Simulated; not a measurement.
# Y2Ge2O8, r2SCAN: a self-consistent calculation at fixed positions

Program: an electronic-structure code (development build), plane waves with its own PAW datasets. The cell is a known structure type with other elements put in, then strained and with its atoms displaced. It was generated, and needn't be a real material.

## Input

Lengths are in Å, energies in eV and positions fractional. Keys for the starting density, mixing and convergence are left out.

```yaml
crystal:
  lattice:
    - [-0.018077, 5.397608, -0.064787]
    - [5.351326, -0.018077, -0.036042]
    - [2.706773, 2.761935, -5.948306]
  atoms:
    - { symbol: "Y", position: [0.878468, 0.618351, 0.748191] }
    - { symbol: "Y", position: [0.1189, 0.381005, 0.251492] }
    - { symbol: Ge, position: [0.383255, 0.139499, 0.744919] }
    - { symbol: Ge, position: [0.628709, 0.87489, 0.253587] }
    - { symbol: O, position: [0.146034, 0.28653, 0.912066] }
    - { symbol: O, position: [0.766523, 0.930721, 0.418582] }
    - { symbol: O, position: [0.422654, 0.792048, 0.923247] }
    - { symbol: O, position: [0.302772, 0.64462, 0.4132] }
    - { symbol: O, position: [0.840309, 0.714864, 0.097975] }
    - { symbol: O, position: [0.224567, 0.071622, 0.587851] }
    - { symbol: O, position: [0.577922, 0.203712, 0.085964] }
    - { symbol: O, position: [0.692461, 0.354788, 0.581835] }
kpoints:
  mp_grid: { grid: [4, 4, 3], shift: [0.0, 0.5, 0.5] }
magnetization:
  spin_polarized: false
scf:
  occupations: { method: gaussian, width: 0.0156 }
  lower_state_search: "off"
hamiltonian:
  pseudopotentials: { kind: paw }
  xc: r2scan
basis:
  ecutwfc: 500
```

## Result

- Free energy: -20879.5754 eV per cell, -1739.9646 eV per atom (its zero depends on the PAW datasets)
- Energy extrapolated to zero smearing: -20879.5741 eV per cell
- Valence electrons: 98
- k-points at the start of the run: 24
- Spin: not polarised

Electrons near each atom are the smooth valence density's integral over a sphere (radii in Å: Y 1.40, Ge 1.40, O 0.95). The spheres may overlap, only waves up to 11 Å⁻¹ are summed, and the values aren't ionic charges.

| Atom | Electrons |
|---|---|
| Y 1 | 8.49 |
| Y 2 | 8.50 |
| Ge 3 | 14.67 |
| Ge 4 | 14.86 |
| O 5 | 5.66 |
| O 6 | 5.70 |
| O 7 | 5.61 |
| O 8 | 5.66 |
| O 9 | 5.69 |
| O 10 | 5.64 |
| O 11 | 5.66 |
| O 12 | 5.76 |

Long-wave Fourier components of the smooth valence density, as its integral over the cell times exp(-iG·r), in electrons:

| h k l | d, Å | Re | Im |
|---|---|---|---|
| 0 0 1 | 5.896 | -1.05 | -0.56 |
| 1 0 1 | 4.953 | 12.5 | -0.39 |
| 0 1 1 | 4.898 | 11.7 | -0.46 |
| 1 0 0 | 4.862 | -11.2 | 1.01 |
| 0 1 0 | 4.848 | 8.05 | -0.77 |
| 1 -1 0 | 3.813 | -0.40 | 0.55 |
| 1 1 1 | 3.786 | 1.37 | -0.30 |
| 1 1 2 | 3.225 | 31.9 | -1.44 |
| 1 0 2 | 3.215 | 12.5 | -0.19 |
| 1 -1 1 | 3.213 | 31.0 | 0.97 |
| 1 -1 -1 | 3.191 | -31.7 | 0.11 |
| 0 1 2 | 3.189 | -13.0 | -0.01 |
| 1 1 0 | 3.148 | -30.7 | 1.31 |
| 0 1 -1 | 3.147 | -15.3 | 0.71 |

This state isn't known to be the ground state.
